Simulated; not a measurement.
# PHf3CuSi4, a composed functional: a self-consistent calculation at fixed positions

Program: an electronic-structure code (development build), plane waves with its own PAW datasets. The cell is a crystal's, with a point defect. It was generated, and needn't be a real material.

## Input

Lengths are in Å, energies in eV and positions fractional. Keys for the starting density, mixing and convergence are left out.

```yaml
crystal:
  lattice:
    - [0.040438, 3.809147, -0.031188]
    - [4.969945, -1.8523, 0.029865]
    - [-1.959968, 1.951748, -8.010266]
  atoms:
    - { symbol: P, position: [0.112463, 0.82303, 0.615649] }
    - { symbol: Hf, position: [0.88115, 0.163747, 0.380893] }
    - { symbol: Hf, position: [0.76095, 0.349651, 0.848369] }
    - { symbol: Hf, position: [0.244473, 0.651309, 0.153829] }
    - { symbol: Cu, position: [0.984082, 0.999336, 0.995603] }
    - { symbol: Si, position: [0.393203, 0.38082, 0.614112] }
    - { symbol: Si, position: [0.623288, 0.623377, 0.386343] }
    - { symbol: Si, position: [0.47738, 0.770038, 0.849988] }
    - { symbol: Si, position: [0.529278, 0.230622, 0.158447] }
kpoints:
  mp_grid: { grid: [5, 4, 3], shift: [0.0, 0.0, 0.0] }
magnetization:
  spin_polarized: false
scf:
  occupations: { method: gaussian, width: 0.0495 }
  lower_state_search: "off"
hamiltonian:
  pseudopotentials: { kind: paw }
  xc: { exchange: r2scan, correlation: pbe }
basis:
  ecutwfc: 500
```

## Result

- Free energy: -57140.6437 eV per cell, -6348.9604 eV per atom (its zero depends on the PAW datasets)
- Energy extrapolated to zero smearing: -57140.6418 eV per cell
- Valence electrons: 118
- k-points at the start of the run: 31
- Spin: not polarised

Electrons near each atom are the smooth valence density's integral over a sphere (radii in Å: P 1.39, Hf 1.40, Cu 1.40, Si 1.40). The spheres may overlap, only waves up to 11 Å⁻¹ are summed, and the values aren't ionic charges.

| Atom | Electrons |
|---|---|
| P 1 | 4.22 |
| Hf 2 | 23.98 |
| Hf 3 | 23.93 |
| Hf 4 | 23.99 |
| Cu 5 | 18.87 |
| Si 6 | 3.66 |
| Si 7 | 3.68 |
| Si 8 | 3.68 |
| Si 9 | 3.79 |

Long-wave Fourier components of the smooth valence density, as its integral over the cell times exp(-iG·r), in electrons:

| h k l | d, Å | Re | Im |
|---|---|---|---|
| 0 0 1 | 7.988 | 23.8 | -13.5 |
| 0 1 0 | 4.839 | 1.26 | -15.5 |
| 0 1 -1 | 4.674 | -16.4 | 17.6 |
| 0 0 2 | 3.994 | 3.26 | 18.6 |
| 0 1 1 | 3.754 | 8.43 | 4.96 |
| 1 0 0 | 3.544 | 27.8 | 13.2 |
| 0 1 -2 | 3.531 | -18.9 | -10.7 |
| 1 -1 1 | 3.510 | 26.1 | -7.51 |
| 1 0 1 | 3.434 | -14.4 | -14.0 |
| 1 -1 0 | 3.360 | -18.3 | 17.9 |
| 1 -1 2 | 3.084 | 21.7 | -0.49 |
| 1 0 -1 | 3.075 | 23.8 | 0.72 |
| 1 0 2 | 2.871 | -29.9 | 15.1 |
| 1 -1 -1 | 2.803 | -25.9 | -11.5 |

This state isn't known to be the ground state.
